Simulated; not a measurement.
# Mg12Gd6, PBE: a self-consistent calculation at fixed positions

Program: an electronic-structure code (development build), plane waves with its own PAW datasets. The cell is a slab in vacuum. It was generated, and needn't be a real material.

## Input

Lengths are in Å, energies in eV and positions fractional. Keys for the starting density, mixing and convergence are left out.

```yaml
crystal:
  lattice:
    - [5.860868, 0.0, 0.0]
    - [-2.913127, 5.061086, 0.0]
    - [0.0, 0.0, 24.800717]
  atoms:
    - { symbol: Mg, position: [0.916781, 0.623386, 0.15665] }
    - { symbol: Mg, position: [0.213983, 0.297031, 0.349815] }
    - { symbol: Mg, position: [0.526915, 0.95188, 0.530299] }
    - { symbol: Mg, position: [0.409294, 0.105272, 0.158303] }
    - { symbol: Mg, position: [0.696381, 0.768848, 0.347722] }
    - { symbol: Mg, position: [0.033753, 0.445688, 0.540312] }
    - { symbol: Mg, position: [0.71147, 0.27802, 0.056029] }
    - { symbol: Mg, position: [0.049663, 0.946541, 0.251371] }
    - { symbol: Mg, position: [0.362388, 0.587032, 0.44153] }
    - { symbol: Mg, position: [0.853587, 0.093614, 0.151446] }
    - { symbol: Mg, position: [0.193193, 0.743458, 0.342628] }
    - { symbol: Mg, position: [0.568718, 0.491705, 0.528838] }
    - { symbol: Gd, position: [0.056745, 0.984294, 0.035357] }
    - { symbol: Gd, position: [0.39241, 0.62105, 0.226125] }
    - { symbol: Gd, position: [0.72219, 0.302398, 0.411497] }
    - { symbol: Gd, position: [0.413824, 0.582126, 0.084573] }
    - { symbol: Gd, position: [0.712453, 0.3022, 0.272148] }
    - { symbol: Gd, position: [0.987375, 0.91613, 0.481621] }
kpoints:
  mp_grid: { grid: [4, 4, 1], shift: [0.0, 0.0, 0.0] }
magnetization:
  spin_polarized: false
scf:
  occupations: { method: fermi_dirac }
  lower_state_search: "off"
hamiltonian:
  pseudopotentials: { kind: paw }
  xc: pbe
basis:
  ecutwfc: 420
```

## Result

- Free energy: -79033.6921 eV per cell, -4390.7607 eV per atom (its zero depends on the PAW datasets)
- Energy extrapolated to zero smearing: -79031.0488 eV per cell
- Valence electrons: 228
- k-points at the start of the run: 10
- Spin: not polarised

Electrons near each atom are the smooth valence density's integral over a sphere (radii in Å: Mg 1.40, Gd 1.40). The spheres may overlap, only waves up to 11 Å⁻¹ are summed, and the values aren't ionic charges.

| Atom | Electrons |
|---|---|
| Mg 1 | 9.05 |
| Mg 2 | 9.09 |
| Mg 3 | 9.00 |
| Mg 4 | 9.09 |
| Mg 5 | 9.07 |
| Mg 6 | 8.94 |
| Mg 7 | 8.95 |
| Mg 8 | 9.04 |
| Mg 9 | 9.12 |
| Mg 10 | 9.08 |
| Mg 11 | 9.08 |
| Mg 12 | 9.08 |
| Gd 13 | 15.84 |
| Gd 14 | 15.88 |
| Gd 15 | 15.87 |
| Gd 16 | 15.87 |
| Gd 17 | 15.88 |
| Gd 18 | 15.90 |

Long-wave Fourier components of the smooth valence density, as its integral over the cell times exp(-iG·r), in electrons:

| h k l | d, Å | Re | Im |
|---|---|---|---|
| 0 0 1 | 24.801 | -29.4 | -120 |
| 0 0 2 | 12.400 | 25.7 | -14.6 |
| 0 0 3 | 8.267 | -24.3 | -22.6 |
| 0 0 4 | 6.200 | 21.3 | -24.3 |
| 1 0 0 | 5.080 | -1.55 | 8.65 |
| 1 -1 0 | 5.064 | 5.51 | 1.42 |
| 0 1 0 | 5.061 | -8.89 | 1.42 |
| 1 0 1 | 4.976 | 5.64 | -3.57 |
| 1 0 -1 | 4.976 | -1.35 | -13.3 |
| 1 -1 1 | 4.962 | 9.97 | -2.02 |
| 1 -1 -1 | 4.962 | 9.61 | -3.43 |
| 0 0 5 | 4.960 | -15.4 | -6.80 |
| 0 1 1 | 4.959 | 12.7 | 3.75 |
| 0 1 -1 | 4.959 | 13.0 | -10.7 |

This state isn't known to be the ground state.
